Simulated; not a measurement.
# SrPt3In2, PBE: a self-consistent calculation at fixed positions

Program: an electronic-structure code (development build), plane waves with its own PAW datasets. The cell is a known structure type with other elements put in, then strained and with its atoms displaced. It was generated, and needn't be a real material.

## Input

Lengths are in Å, energies in eV and positions fractional. Keys for the starting density, mixing and convergence are left out.

```yaml
crystal:
  lattice:
    - [5.872047, -0.011359, -0.077445]
    - [-2.945861, 5.277699, -0.040517]
    - [-0.053252, -0.062915, 4.131947]
  atoms:
    - { symbol: Sr, position: [0.011208, 0.008671, 0.97625] }
    - { symbol: Pt, position: [0.505792, 0.99599, 0.503644] }
    - { symbol: Pt, position: [0.471581, 0.495565, 0.491823] }
    - { symbol: Pt, position: [0.003899, 0.502408, 0.519718] }
    - { symbol: In, position: [0.676881, 0.338389, 0.00035] }
    - { symbol: In, position: [0.334714, 0.687709, 0.00027] }
kpoints:
  mp_grid: { grid: [4, 4, 4], shift: [0.0, 0.5, 0.0] }
magnetization:
  spin_polarized: false
scf:
  occupations: { method: fermi_dirac }
  lower_state_search: "off"
hamiltonian:
  pseudopotentials: { kind: paw }
  xc: pbe
basis:
  ecutwfc: 420
```

## Result

- Free energy: -52312.4764 eV per cell, -8718.7461 eV per atom (its zero depends on the PAW datasets)
- Energy extrapolated to zero smearing: -52312.4486 eV per cell
- Valence electrons: 90
- k-points at the start of the run: 32
- Spin: not polarised

Electrons near each atom are the smooth valence density's integral over a sphere (radii in Å: Sr 1.40, Pt 1.40, In 1.40). The spheres may overlap, only waves up to 11 Å⁻¹ are summed, and the values aren't ionic charges.

| Atom | Electrons |
|---|---|
| Sr 1 | 7.99 |
| Pt 2 | 16.99 |
| Pt 3 | 16.96 |
| Pt 4 | 17.03 |
| In 5 | 11.71 |
| In 6 | 11.83 |

Long-wave Fourier components of the smooth valence density, as its integral over the cell times exp(-iG·r), in electrons:

| h k l | d, Å | Re | Im |
|---|---|---|---|
| 0 1 0 | 5.270 | -17.5 | 0.57 |
| 1 -1 0 | 5.138 | -19.8 | 2.67 |
| 1 0 0 | 5.119 | -17.5 | -2.64 |
| 0 0 1 | 4.130 | -15.8 | 2.21 |
| 0 1 -1 | 3.299 | 9.28 | -0.01 |
| 1 0 -1 | 3.275 | 8.88 | -0.71 |
| 1 -1 -1 | 3.232 | 7.38 | -1.51 |
| 1 -1 1 | 3.206 | 7.46 | -4.58 |
| 0 1 1 | 3.204 | 9.00 | 0.36 |
| 1 0 1 | 3.157 | 8.50 | 4.30 |
| 1 -2 0 | 3.021 | 8.60 | 1.78 |
| 1 1 0 | 3.009 | 8.33 | 0.41 |
| 2 -1 0 | 2.935 | 8.94 | -4.39 |
| 0 2 0 | 2.635 | 24.6 | 1.57 |

This state isn't known to be the ground state.
